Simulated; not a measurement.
# O4Na2Ti2, r2SCAN: a self-consistent calculation at fixed positions

Program: an electronic-structure code (development build), plane waves with its own PAW datasets. The cell is a known structure type with other elements put in, at an estimated volume. It was generated, and needn't be a real material.

## Input

Lengths are in Å, energies in eV and positions fractional. Keys for the starting density, mixing and convergence are left out.

```yaml
crystal:
  lattice:
    - [2.81770288, 1.43137364, 0.0]
    - [2.24740569, 0.0, -5.32034325]
    - [-0.57029718, 4.29411892, -5.32034325]
  atoms:
    - { symbol: O, position: [0.417, 0.344, 0.861] }
    - { symbol: O, position: [0.917, 0.844, 0.361] }
    - { symbol: O, position: [0.083, 0.156, 0.639] }
    - { symbol: O, position: [0.583, 0.656, 0.139] }
    - { symbol: Na, position: [0.25, 0.25, 0.25] }
    - { symbol: Na, position: [0.75, 0.75, 0.75] }
    - { symbol: Ti, position: [0.0, 0.0, 0.0] }
    - { symbol: Ti, position: [0.5, 0.5, 0.5] }
kpoints:
  mp_grid: { grid: [6, 5, 4], shift: [0.0, 0.0, 0.5] }
magnetization:
  spin_polarized: true
scf:
  occupations: { method: gaussian, width: 0.0278 }
hamiltonian:
  pseudopotentials: { kind: paw }
  xc: r2scan
basis:
  ecutwfc: 500
```

## Result

- Free energy: -10270.7107 eV per cell, -1283.8388 eV per atom (its zero depends on the PAW datasets)
- Energy extrapolated to zero smearing: -10270.7103 eV per cell
- Valence electrons: 66
- k-points at the start of the run: 60
- Spin: collinear
- Total spin moment of the cell: about 2.0 μB

Electrons near each atom are the smooth valence density's integral over a sphere (radii in Å: O 0.95, Na 1.40, Ti 1.40). The spheres may overlap, only waves up to 11 Å⁻¹ are summed, and the values aren't ionic charges. The spin moments are the program's own, from other spheres that don't overlap.

| Atom | Electrons | Spin moment, μB |
|---|---|---|
| O 1 | 5.80 | 0.00 |
| O 2 | 5.80 | 0.00 |
| O 3 | 5.80 | 0.00 |
| O 4 | 5.80 | 0.00 |
| Na 5 | 8.56 | 0.00 |
| Na 6 | 8.56 | 0.00 |
| Ti 7 | 11.70 | 0.65 |
| Ti 8 | 11.70 | 0.65 |

Long-wave Fourier components of the smooth valence density, as its integral over the cell times exp(-iG·r), in electrons:

| h k l | d, Å | Re | Im |
|---|---|---|---|
| 0 1 1 | 5.320 | 10.1 | 0.00 |
| 1 1 0 | 2.802 | 2.01 | 0.00 |
| 0 2 2 | 2.660 | 11.6 | 0.00 |
| 1 0 -1 | 2.596 | 10.0 | 0.00 |
| 1 0 1 | 2.507 | -2.65 | 0.00 |
| 0 0 2 | 2.507 | -2.64 | 0.00 |
| 1 1 2 | 2.452 | 8.95 | 0.00 |
| 0 1 -1 | 2.452 | 8.94 | 0.00 |
| 1 2 1 | 2.377 | 38.7 | 0.00 |
| 1 -1 0 | 2.119 | 33.4 | 0.00 |
| 0 1 3 | 2.119 | 33.4 | 0.00 |
| 1 -1 -2 | 2.041 | -8.35 | 0.00 |
| 1 2 3 | 2.024 | -5.59 | 0.00 |
| 0 2 0 | 2.024 | -5.60 | 0.00 |

This state isn't known to be the ground state.
